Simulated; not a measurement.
# SrAu5, PBE0: a self-consistent calculation at fixed positions

Program: an electronic-structure code (development build), plane waves with its own PAW datasets. The cell matches entry 1510572 of the Crystallography Open Database, at 1.011 times its volume per atom.

## Input

Lengths are in Å, energies in eV and positions fractional. Keys for the starting density, mixing and convergence are left out.

```yaml
crystal:
  lattice:
    - [2.823798, 4.890956, 0.0]
    - [-2.823798, 4.890956, 0.0]
    - [0.0, 0.0, 4.632895]
  atoms:
    - { symbol: Sr, position: [0.0, 0.0, 0.0] }
    - { symbol: Au, position: [0.3333, 0.3334, 0.0] }
    - { symbol: Au, position: [0.6666, 0.6667, 0.0] }
    - { symbol: Au, position: [0.5, 0.5, 0.5] }
    - { symbol: Au, position: [0.5, 0.0, 0.5] }
    - { symbol: Au, position: [0.0, 0.5, 0.5] }
kpoints:
  mp_grid: { grid: [2, 2, 3], shift: [0, 0, 0] }
magnetization:
  spin_polarized: false
scf:
  occupations: { method: fermi_dirac }
hamiltonian:
  pseudopotentials: { kind: paw }
  xc: pbe0
basis:
  ecutwfc: 420
```

## Result

The hybrid ran on the mesh above. Its free energy and density were then corrected to a 4×4×4 mesh, by adding the change that a PBE run showed between the two meshes.

- Free energy: -69296.1116 eV per cell, -11549.3519 eV per atom (its zero depends on the PAW datasets)
- Valence electrons: 105
- k-points at the start of the run: 6
- Spin: not polarised

Electrons near each atom are the smooth valence density's integral over a sphere (radii in Å: Sr 1.40, Au 1.40). The spheres may overlap, only waves up to 11 Å⁻¹ are summed, and the values aren't ionic charges.

| Atom | Electrons |
|---|---|
| Sr 1 | 7.98 |
| Au 2 | 17.91 |
| Au 3 | 17.91 |
| Au 4 | 17.88 |
| Au 5 | 17.90 |
| Au 6 | 17.90 |

Long-wave Fourier components of the smooth valence density, as its integral over the cell times exp(-iG·r), in electrons:

| h k l | d, Å | Re | Im |
|---|---|---|---|
| 0 1 0 | 4.891 | -24.4 | 0.00 |
| 1 0 0 | 4.891 | -24.4 | 0.00 |
| 1 1 0 | 4.891 | -24.5 | 0.00 |
| 0 0 1 | 4.633 | -8.48 | 0.00 |
| 0 1 1 | 3.364 | 5.18 | 0.00 |
| 0 1 -1 | 3.364 | 5.18 | 0.00 |
| 1 0 1 | 3.364 | 5.18 | 0.00 |
| 1 0 -1 | 3.364 | 5.18 | 0.00 |
| 1 1 1 | 3.364 | 5.21 | 0.00 |
| 1 1 -1 | 3.364 | 5.21 | 0.00 |
| 1 -1 0 | 2.824 | 15.3 | 0.01 |
| 1 2 0 | 2.824 | 15.3 | -0.01 |
| 2 1 0 | 2.824 | 15.3 | 0.01 |
| 0 2 0 | 2.446 | 22.3 | 0.01 |

This state isn't known to be the ground state.
